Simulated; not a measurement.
# Be2Ag5Se4P, PBE: a self-consistent calculation at fixed positions

Program: an electronic-structure code (development build), plane waves with its own PAW datasets. The cell is a known structure type with other elements put in, at an estimated volume. It was generated, and needn't be a real material.

## Input

Lengths are in Å, energies in eV and positions fractional. Keys for the starting density, mixing and convergence are left out.

```yaml
crystal:
  lattice:
    - [-7.257713, 0.0, 0.0]
    - [0.0, 0.0, 6.130216]
    - [0.0, 5.457734, 3.065108]
  atoms:
    - { symbol: Be, position: [0.5, 0.29, 0.6536] }
    - { symbol: Be, position: [0.5, 0.9436, 0.3464] }
    - { symbol: Ag, position: [0.7792, 0.68167, 0.38202] }
    - { symbol: Ag, position: [0.2208, 0.06369, 0.61798] }
    - { symbol: Ag, position: [0.2208, 0.68167, 0.38202] }
    - { symbol: Ag, position: [0.7792, 0.06369, 0.61798] }
    - { symbol: Se, position: [0.0, 0.11184, 0.29612] }
    - { symbol: Se, position: [0.0, 0.40796, 0.70388] }
    - { symbol: Ag, position: [0.5, 0.40207, 0.0] }
    - { symbol: Se, position: [0.7723, 0.6499, 0.0] }
    - { symbol: Se, position: [0.2277, 0.6499, 0.0] }
    - { symbol: P, position: [0.0, 0.4602, 0.0] }
kpoints:
  mp_grid: { grid: [3, 4, 4], shift: [0.5, 0.0, 0.5] }
magnetization:
  spin_polarized: false
scf:
  occupations: { method: fermi_dirac }
  lower_state_search: "off"
hamiltonian:
  pseudopotentials: { kind: paw }
  xc: pbe
basis:
  ecutwfc: 420
```

## Result

- Free energy: -60763.2493 eV per cell, -5063.6041 eV per atom (its zero depends on the PAW datasets)
- Energy extrapolated to zero smearing: -60763.1894 eV per cell
- Valence electrons: 168
- k-points at the start of the run: 12
- Spin: not polarised

Electrons near each atom are the smooth valence density's integral over a sphere (radii in Å: Be 1.31, Ag 1.40, Se 1.40, P 1.39). The spheres may overlap, only waves up to 11 Å⁻¹ are summed, and the values aren't ionic charges.

| Atom | Electrons |
|---|---|
| Be 1 | 1.36 |
| Be 2 | 1.36 |
| Ag 3 | 18.13 |
| Ag 4 | 18.13 |
| Ag 5 | 18.13 |
| Ag 6 | 18.13 |
| Se 7 | 15.49 |
| Se 8 | 15.49 |
| Ag 9 | 18.12 |
| Se 10 | 15.52 |
| Se 11 | 15.52 |
| P 12 | 6.28 |

Long-wave Fourier components of the smooth valence density, as its integral over the cell times exp(-iG·r), in electrons:

| h k l | d, Å | Re | Im |
|---|---|---|---|
| 1 0 0 | 7.258 | 29.8 | 0.00 |
| 0 0 1 | 5.458 | -10.3 | 0.00 |
| 0 1 0 | 5.345 | -16.7 | 11.8 |
| 0 1 1 | 5.345 | -16.7 | 11.8 |
| 1 0 1 | 4.362 | -23.3 | 0.00 |
| 1 0 -1 | 4.362 | -23.3 | 0.00 |
| 1 1 0 | 4.304 | 8.71 | -0.83 |
| 1 1 1 | 4.304 | 8.71 | -0.83 |
| 1 -1 0 | 4.304 | 8.71 | 0.83 |
| 1 -1 -1 | 4.304 | 8.71 | 0.83 |
| 2 0 0 | 3.629 | -34.0 | 0.00 |
| 0 1 2 | 3.129 | -57.4 | -1.81 |
| 0 1 -1 | 3.129 | -57.4 | -1.81 |
| 0 2 1 | 3.065 | -24.1 | 45.1 |

This state isn't known to be the ground state.
